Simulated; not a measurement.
# GdAu2, a composed functional: a self-consistent calculation at fixed positions

Program: an electronic-structure code (development build), plane waves with its own PAW datasets. The cell is a known structure type with other elements put in, at an estimated volume. It was generated, and needn't be a real material.

## Input

Lengths are in Å, energies in eV and positions fractional. Keys for the starting density, mixing and convergence are left out.

```yaml
crystal:
  lattice:
    - [2.330778, 4.037025, 0.0]
    - [-2.330778, 4.037025, 0.0]
    - [0.0, 0.0, 3.345699]
  atoms:
    - { symbol: Gd, position: [0.0, 0.0, 0.0] }
    - { symbol: Au, position: [0.3333, 0.3334, 0.5] }
    - { symbol: Au, position: [0.6666, 0.6667, 0.5] }
kpoints:
  mp_grid: { grid: [3, 3, 3], shift: [0, 0, 0] }
magnetization:
  spin_polarized: false
scf:
  occupations: { method: methfessel_paxton, width: 0.0939 }
hamiltonian:
  pseudopotentials: { kind: paw }
  xc: { exchange: pbe, correlation: pbe, exx: { coeff: 0.083 } }
basis:
  ecutwfc: 420
```

## Result

The hybrid ran on the mesh above. Its free energy and density were then corrected to a 5×5×5 mesh, by adding the change that a PBE run showed between the two meshes.

- Free energy: -35625.2325 eV per cell, -11875.0775 eV per atom (its zero depends on the PAW datasets)
- Valence electrons: 56
- Spin: not polarised

Electrons near each atom are the smooth valence density's integral over a sphere (radii in Å: Gd 1.40, Au 1.40). The spheres may overlap, only waves up to 11 Å⁻¹ are summed, and the values aren't ionic charges.

| Atom | Electrons |
|---|---|
| Gd 1 | 15.89 |
| Au 2 | 17.99 |
| Au 3 | 17.99 |

Long-wave Fourier components of the smooth valence density, as the integral over the cell of the density times exp(-iG·r), in electrons:

| h k l | d, Å | Re | Im |
|---|---|---|---|
| 0 1 0 | 4.037 | -1.46 | 0.00 |
| 1 0 0 | 4.037 | -1.46 | 0.00 |
| 1 1 0 | 4.037 | -1.46 | 0.00 |
| 0 0 1 | 3.346 | -14.1 | 0.00 |
| 0 1 1 | 2.576 | 19.2 | 0.00 |
| 0 1 -1 | 2.576 | 19.2 | 0.00 |
| 1 0 1 | 2.576 | 19.2 | 0.00 |
| 1 0 -1 | 2.576 | 19.2 | 0.00 |
| 1 1 1 | 2.576 | 19.2 | 0.00 |
| 1 1 -1 | 2.576 | 19.2 | 0.00 |
| 1 -1 0 | 2.331 | 25.9 | 0.01 |
| 1 2 0 | 2.331 | 25.9 | -0.01 |
| 2 1 0 | 2.331 | 25.9 | 0.01 |
| 0 2 0 | 2.018 | -0.43 | 0.00 |

This state isn't known to be the ground state. Spin polarisation was switched off, and a magnetic state may lie much lower.
